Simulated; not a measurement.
# S4Er2, r2SCAN: a self-consistent calculation at fixed positions

Program: an electronic-structure code (development build), plane waves with its own PAW datasets. The cell is a known structure type with other elements put in, at an estimated volume. It was generated, and needn't be a real material.

## Input

Lengths are in Å, energies in eV and positions fractional. Keys for the starting density, mixing and convergence are left out.

```yaml
crystal:
  lattice:
    - [3.939263, 0.0, 0.0]
    - [0.0, 3.939263, 0.0]
    - [0.0, 0.0, 8.037059]
  atoms:
    - { symbol: S, position: [0.0, 0.0, 0.0] }
    - { symbol: S, position: [0.5, 0.5, 0.0] }
    - { symbol: S, position: [0.5, 0.0, 0.63] }
    - { symbol: S, position: [0.0, 0.5, 0.37] }
    - { symbol: Er, position: [0.5, 0.0, 0.27], spin: 3.0 }
    - { symbol: Er, position: [0.0, 0.5, 0.73], spin: 3.0 }
kpoints:
  mp_grid: { grid: [5, 5, 3], shift: [0.0, 0.0, 0.0] }
magnetization:
  spin_polarized: true
scf:
  occupations: { method: fermi_dirac }
hamiltonian:
  pseudopotentials: { kind: paw }
  xc: r2scan
basis:
  ecutwfc: 500
```

## Result

- Free energy: -27833.5244 eV per cell, -4638.9207 eV per atom (its zero depends on the PAW datasets)
- Energy extrapolated to zero smearing: -27833.4885 eV per cell
- Valence electrons: 68
- k-points at the start of the run: 38 (the crystal's symmetry wasn't imposed)
- Spin: collinear
- Total spin moment of the cell: about 5.9 μB

Electrons near each atom are the smooth valence density's integral over a sphere (radii in Å: S 1.32, Er 1.40). The spheres may overlap, only waves up to 11 Å⁻¹ are summed, and the values aren't ionic charges. The spin moments are the program's own, from other spheres that don't overlap.

| Atom | Electrons | Spin moment, μB |
|---|---|---|
| S 1 | 5.20 | -0.01 |
| S 2 | 5.20 | -0.01 |
| S 3 | 5.38 | 0.01 |
| S 4 | 5.38 | 0.01 |
| Er 5 | 19.68 | 2.92 |
| Er 6 | 19.68 | 2.92 |

Long-wave Fourier components of the smooth valence density, as its integral over the cell times exp(-iG·r), in electrons:

| h k l | d, Å | Re | Im |
|---|---|---|---|
| 0 0 1 | 8.037 | -1.83 | 0.00 |
| 0 0 2 | 4.019 | -25.5 | 0.00 |
| 0 1 1 | 3.537 | 0.00 | -26.3 |
| 0 1 -1 | 3.537 | 0.00 | 26.3 |
| 1 0 1 | 3.537 | 0.00 | 26.3 |
| 1 0 -1 | 3.537 | 0.00 | -26.3 |
| 0 1 2 | 2.813 | 0.00 | 2.07 |
| 0 1 -2 | 2.813 | 0.00 | -2.07 |
| 1 0 2 | 2.813 | 0.00 | -2.07 |
| 1 0 -2 | 2.813 | 0.00 | 2.07 |
| 1 1 0 | 2.785 | -27.4 | 0.00 |
| 1 -1 0 | 2.785 | -27.4 | 0.00 |
| 0 0 3 | 2.679 | 16.9 | 0.00 |
| 1 1 1 | 2.632 | 10.1 | 0.00 |

This state isn't known to be the ground state. An open f shell has many self-consistent states, and a run often ends in a higher one.
